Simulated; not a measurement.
# Ca2In4S8Se, r2SCAN: a self-consistent calculation at fixed positions

Program: an electronic-structure code (development build), plane waves with its own PAW datasets. The cell is a crystal's, with a point defect. It was generated, and needn't be a real material.

## Input

Lengths are in Å, energies in eV and positions fractional. Keys for the starting density, mixing and convergence are left out.

```yaml
crystal:
  lattice:
    - [-0.157618, 5.491405, 5.567711]
    - [5.387967, -0.020838, 5.43093]
    - [5.438195, 5.404852, -0.071066]
  atoms:
    - { symbol: Ca, position: [0.997837, 0.997444, 0.999742] }
    - { symbol: Ca, position: [0.250364, 0.249356, 0.256681] }
    - { symbol: In, position: [0.633123, 0.619836, 0.623755] }
    - { symbol: In, position: [0.123401, 0.616274, 0.625876] }
    - { symbol: In, position: [0.628597, 0.627258, 0.129196] }
    - { symbol: In, position: [0.627747, 0.127274, 0.628147] }
    - { symbol: S, position: [0.398893, 0.391572, 0.390062] }
    - { symbol: S, position: [0.428379, 0.854016, 0.85407] }
    - { symbol: S, position: [0.399122, 0.397399, 0.813971] }
    - { symbol: S, position: [0.86199, 0.420705, 0.850037] }
    - { symbol: S, position: [0.823271, 0.396312, 0.387321] }
    - { symbol: S, position: [0.867575, 0.851293, 0.851965] }
    - { symbol: S, position: [0.388778, 0.820677, 0.393224] }
    - { symbol: S, position: [0.86631, 0.851974, 0.426363] }
    - { symbol: Se, position: [0.973413, 0.569888, 0.405371] }
kpoints:
  mp_grid: { grid: [3, 3, 3], shift: [0.0, 0.0, 0.0] }
magnetization:
  spin_polarized: false
scf:
  occupations: { method: fermi_dirac, width: 0.0534 }
  lower_state_search: "off"
hamiltonian:
  pseudopotentials: { kind: paw }
  xc: r2scan
total_charge: -1
basis:
  ecutwfc: 500
```

## Result

- Free energy: -38814.0272 eV per cell, -2587.6018 eV per atom (its zero depends on the PAW datasets)
- Energy extrapolated to zero smearing: -38814.0083 eV per cell
- Valence electrons: 137
- k-points at the start of the run: 14
- Spin: not polarised

Electrons near each atom are the smooth valence density's integral over a sphere (radii in Å: Ca 1.40, In 1.40, S 1.32, Se 1.40). The spheres may overlap, only waves up to 11 Å⁻¹ are summed, and the values aren't ionic charges.

| Atom | Electrons |
|---|---|
| Ca 1 | 8.51 |
| Ca 2 | 8.56 |
| In 3 | 11.78 |
| In 4 | 11.63 |
| In 5 | 11.52 |
| In 6 | 11.57 |
| S 7 | 5.51 |
| S 8 | 5.44 |
| S 9 | 5.49 |
| S 10 | 5.53 |
| S 11 | 5.69 |
| S 12 | 5.50 |
| S 13 | 5.47 |
| S 14 | 5.99 |
| Se 15 | 16.09 |

Long-wave Fourier components of the smooth valence density, as its integral over the cell times exp(-iG·r), in electrons:

| h k l | d, Å | Re | Im |
|---|---|---|---|
| 1 0 0 | 6.491 | 3.33 | 15.2 |
| 0 0 1 | 6.356 | -25.0 | 4.16 |
| 0 1 0 | 6.281 | -26.3 | 17.9 |
| 1 1 1 | 6.248 | 1.84 | -6.70 |
| 1 1 0 | 5.532 | -13.6 | 3.92 |
| 0 1 1 | 5.488 | 15.6 | 2.53 |
| 1 0 1 | 5.457 | -10.4 | -9.07 |
| 1 0 -1 | 3.971 | 3.74 | 4.89 |
| 1 -1 0 | 3.908 | 4.43 | -8.26 |
| 2 1 1 | 3.907 | 26.0 | 4.53 |
| 0 1 -1 | 3.863 | 21.4 | -9.70 |
| 1 1 2 | 3.833 | 7.39 | -8.86 |
| 1 2 1 | 3.825 | 2.05 | 1.62 |
| 2 1 0 | 3.381 | 4.74 | 18.2 |

This state isn't known to be the ground state.
